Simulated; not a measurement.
# Tl2Ca4Cl2Ge6, r2SCAN: a self-consistent calculation at fixed positions

Program: an electronic-structure code (development build), plane waves with its own PAW datasets. The cell is a known structure type with other elements put in, at an estimated volume. It was generated, and needn't be a real material.

## Input

Lengths are in Å, energies in eV and positions fractional. Keys for the starting density, mixing and convergence are left out.

```yaml
crystal:
  lattice:
    - [4.215702, 0.0, 0.0]
    - [-2.107851, 3.650907, 0.0]
    - [0.0, 0.0, 20.224417]
  atoms:
    - { symbol: Tl, position: [0.66667, 0.33333, 0.75] }
    - { symbol: Tl, position: [0.33333, 0.66667, 0.25] }
    - { symbol: Ca, position: [0.33333, 0.66667, 0.60842] }
    - { symbol: Ca, position: [0.66667, 0.33333, 0.10842] }
    - { symbol: Ca, position: [0.33333, 0.66667, 0.89158] }
    - { symbol: Ca, position: [0.66667, 0.33333, 0.39158] }
    - { symbol: Cl, position: [0.0, 0.0, 0.5] }
    - { symbol: Cl, position: [0.0, 0.0, 0.0] }
    - { symbol: Ge, position: [0.66667, 0.33333, 0.6353] }
    - { symbol: Ge, position: [0.33333, 0.66667, 0.1353] }
    - { symbol: Ge, position: [0.66667, 0.33333, 0.8647] }
    - { symbol: Ge, position: [0.33333, 0.66667, 0.3647] }
    - { symbol: Ge, position: [0.33333, 0.66667, 0.75] }
    - { symbol: Ge, position: [0.66667, 0.33333, 0.25] }
kpoints:
  mp_grid: { grid: [5, 5, 1], shift: [0.0, 0.0, 0.5] }
magnetization:
  spin_polarized: false
scf:
  occupations: { method: gaussian, width: 0.105 }
  lower_state_search: "off"
hamiltonian:
  pseudopotentials: { kind: paw }
  xc: r2scan
basis:
  ecutwfc: 500
```

## Result

- Free energy: -58179.8855 eV per cell, -4155.7061 eV per atom (its zero depends on the PAW datasets)
- Energy extrapolated to zero smearing: -58179.8815 eV per cell
- Valence electrons: 164
- k-points at the start of the run: 5
- Spin: not polarised

Electrons near each atom are the smooth valence density's integral over a sphere (radii in Å: Tl 1.40, Ca 1.40, Cl 1.28, Ge 1.40). The spheres may overlap, only waves up to 11 Å⁻¹ are summed, and the values aren't ionic charges.

| Atom | Electrons |
|---|---|
| Tl 1 | 12.01 |
| Tl 2 | 12.01 |
| Ca 3 | 8.83 |
| Ca 4 | 8.83 |
| Ca 5 | 8.83 |
| Ca 6 | 8.83 |
| Cl 7 | 6.20 |
| Cl 8 | 6.20 |
| Ge 9 | 13.38 |
| Ge 10 | 13.38 |
| Ge 11 | 13.38 |
| Ge 12 | 13.38 |
| Ge 13 | 13.25 |
| Ge 14 | 13.25 |

Long-wave Fourier components of the smooth valence density, as its integral over the cell times exp(-iG·r), in electrons:

| h k l | d, Å | Re | Im |
|---|---|---|---|
| 0 0 2 | 10.112 | -37.2 | 0.00 |
| 0 0 4 | 5.056 | -20.4 | 0.00 |
| 1 0 0 | 3.651 | -44.5 | 0.00 |
| 1 -1 0 | 3.651 | -44.5 | 0.00 |
| 0 1 0 | 3.651 | -44.5 | 0.00 |
| 0 1 1 | 3.593 | 9.55 | 0.00 |
| 0 1 -1 | 3.593 | -9.55 | 0.00 |
| 1 0 1 | 3.593 | -9.55 | 0.00 |
| 1 0 -1 | 3.593 | 9.55 | 0.00 |
| 1 -1 1 | 3.593 | 9.55 | 0.00 |
| 1 -1 -1 | 3.593 | -9.55 | 0.00 |
| 1 0 2 | 3.434 | 26.8 | 0.00 |
| 1 0 -2 | 3.434 | 26.8 | 0.00 |
| 1 -1 2 | 3.434 | 26.8 | 0.00 |

This state isn't known to be the ground state.
